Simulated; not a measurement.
# CeB6, PBE: a self-consistent calculation at fixed positions

Program: an electronic-structure code (development build), plane waves with its own PAW datasets. The cell is strained, with displaced atoms. It was generated, and needn't be a real material.

## Input

Lengths are in Å, energies in eV and positions fractional. Keys for the starting density, mixing and convergence are left out.

```yaml
crystal:
  lattice:
    - [4.081124, 0.009934, -0.01135]
    - [0.009934, 4.0871, 0.006036]
    - [-0.01135, 0.006036, 4.085289]
  atoms:
    - { symbol: Ce, position: [0.476938, 0.51742, 0.502232], spin: 1.0 }
    - { symbol: B, position: [0.981435, 0.977366, 0.327721] }
    - { symbol: B, position: [0.031432, 0.025048, 0.726289] }
    - { symbol: B, position: [0.321888, 0.034367, 0.997182] }
    - { symbol: B, position: [0.696473, 0.014791, 0.998432] }
    - { symbol: B, position: [0.995607, 0.323492, 0.055385] }
    - { symbol: B, position: [0.021481, 0.708216, 0.992134] }
kpoints:
  mp_grid: { grid: [5, 5, 5], shift: [0.0, 0.5, 0.5] }
magnetization:
  spin_polarized: true
scf:
  occupations: { method: cold, width: 0.0289 }
hamiltonian:
  pseudopotentials: { kind: paw }
  xc: pbe
basis:
  ecutwfc: 420
```

## Result

- Free energy: -7513.7358 eV per cell, -1073.3908 eV per atom (its zero depends on the PAW datasets)
- Energy extrapolated to zero smearing: -7513.7357 eV per cell
- Valence electrons: 30
- k-points at the start of the run: 63
- Spin: collinear
- Total spin moment of the cell: about 0.5 μB

Electrons near each atom are the smooth valence density's integral over a sphere (radii in Å: Ce 1.40, B 1.15). The spheres may overlap, only waves up to 11 Å⁻¹ are summed, and the values aren't ionic charges. The spin moments are the program's own, from other spheres that don't overlap.

| Atom | Electrons | Spin moment, μB |
|---|---|---|
| Ce 1 | 9.33 | 0.42 |
| B 2 | 3.44 | 0.00 |
| B 3 | 3.75 | 0.00 |
| B 4 | 3.70 | 0.00 |
| B 5 | 3.66 | 0.00 |
| B 6 | 3.56 | 0.00 |
| B 7 | 3.64 | 0.00 |

Long-wave Fourier components of the smooth valence density, as the integral over the cell of the density times exp(-iG·r), in electrons:

| h k l | d, Å | Re | Im |
|---|---|---|---|
| 0 1 0 | 4.087 | -0.30 | 0.25 |
| 0 0 1 | 4.085 | -0.19 | -0.21 |
| 1 0 0 | 4.081 | -0.39 | -1.32 |
| 1 0 -1 | 2.895 | 4.48 | 0.83 |
| 1 1 0 | 2.895 | 4.88 | 0.43 |
| 0 1 1 | 2.894 | 5.05 | -0.41 |
| 0 1 -1 | 2.885 | 5.21 | -1.14 |
| 1 -1 0 | 2.881 | 4.69 | 0.82 |
| 1 0 1 | 2.879 | 5.31 | 0.20 |
| 1 1 -1 | 2.364 | -4.87 | -0.09 |
| 1 -1 -1 | 2.361 | -5.02 | -1.12 |
| 1 1 1 | 2.360 | -4.40 | 0.41 |
| 1 -1 1 | 2.348 | -4.20 | -0.52 |
| 0 2 0 | 2.043 | 3.10 | -0.59 |

This state isn't known to be the ground state. An open f shell has many self-consistent states, and a run often ends in a higher one.
